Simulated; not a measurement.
# Sn4Pt4, a composed functional: a self-consistent calculation at fixed positions

Program: an electronic-structure code (development build), plane waves with its own PAW datasets. The cell is a known structure type with other elements put in, at an estimated volume. It was generated, and needn't be a real material.

## Input

Lengths are in Å, energies in eV and positions fractional. Keys for the starting density, mixing and convergence are left out.

```yaml
crystal:
  lattice:
    - [6.523958, 0.0, 0.0]
    - [0.0, 6.15012, 0.0]
    - [0.0, 0.0, 3.955618]
  atoms:
    - { symbol: Sn, position: [0.583, 0.177, 0.25] }
    - { symbol: Sn, position: [0.417, 0.823, 0.75] }
    - { symbol: Sn, position: [0.083, 0.323, 0.75] }
    - { symbol: Sn, position: [0.917, 0.677, 0.25] }
    - { symbol: Pt, position: [0.1922, 0.9956, 0.25] }
    - { symbol: Pt, position: [0.8078, 0.0044, 0.75] }
    - { symbol: Pt, position: [0.6922, 0.5044, 0.75] }
    - { symbol: Pt, position: [0.3078, 0.4956, 0.25] }
kpoints:
  mp_grid: { grid: [3, 3, 5], shift: [0.5, 0.0, 0.5] }
magnetization:
  spin_polarized: false
scf:
  occupations: { method: fermi_dirac }
  lower_state_search: "off"
hamiltonian:
  pseudopotentials: { kind: paw }
  xc: { exchange: r2scan, correlation: pbesol }
basis:
  ecutwfc: 500
```

## Result

- Free energy: -74396.5035 eV per cell, -9299.5629 eV per atom (its zero depends on the PAW datasets)
- Energy extrapolated to zero smearing: -74396.4600 eV per cell
- Valence electrons: 128
- k-points at the start of the run: 12
- Spin: not polarised

Electrons near each atom are the smooth valence density's integral over a sphere (radii in Å: Sn 1.40, Pt 1.40). The spheres may overlap, only waves up to 11 Å⁻¹ are summed, and the values aren't ionic charges.

| Atom | Electrons |
|---|---|
| Sn 1 | 12.35 |
| Sn 2 | 12.35 |
| Sn 3 | 12.35 |
| Sn 4 | 12.35 |
| Pt 5 | 17.07 |
| Pt 6 | 17.07 |
| Pt 7 | 17.07 |
| Pt 8 | 17.07 |

Long-wave Fourier components of the smooth valence density, as the integral over the cell of the density times exp(-iG·r), in electrons:

| h k l | d, Å | Re | Im |
|---|---|---|---|
| 1 1 0 | 4.475 | 3.94 | 0.00 |
| 1 -1 0 | 4.475 | 3.94 | 0.00 |
| 1 0 1 | 3.382 | -27.3 | 0.00 |
| 1 0 -1 | 3.382 | 27.3 | 0.00 |
| 2 0 0 | 3.262 | -17.7 | 0.00 |
| 0 2 0 | 3.075 | 24.4 | 0.00 |
| 1 1 1 | 2.964 | 25.5 | 0.00 |
| 1 1 -1 | 2.964 | -25.5 | 0.00 |
| 1 -1 1 | 2.964 | -25.5 | 0.00 |
| 1 -1 -1 | 2.964 | 25.5 | 0.00 |
| 2 1 0 | 2.882 | -23.5 | 0.00 |
| 2 -1 0 | 2.882 | 23.5 | 0.00 |
| 1 2 0 | 2.782 | 14.3 | 0.00 |
| 1 -2 0 | 2.782 | -14.3 | 0.00 |

This state isn't known to be the ground state.
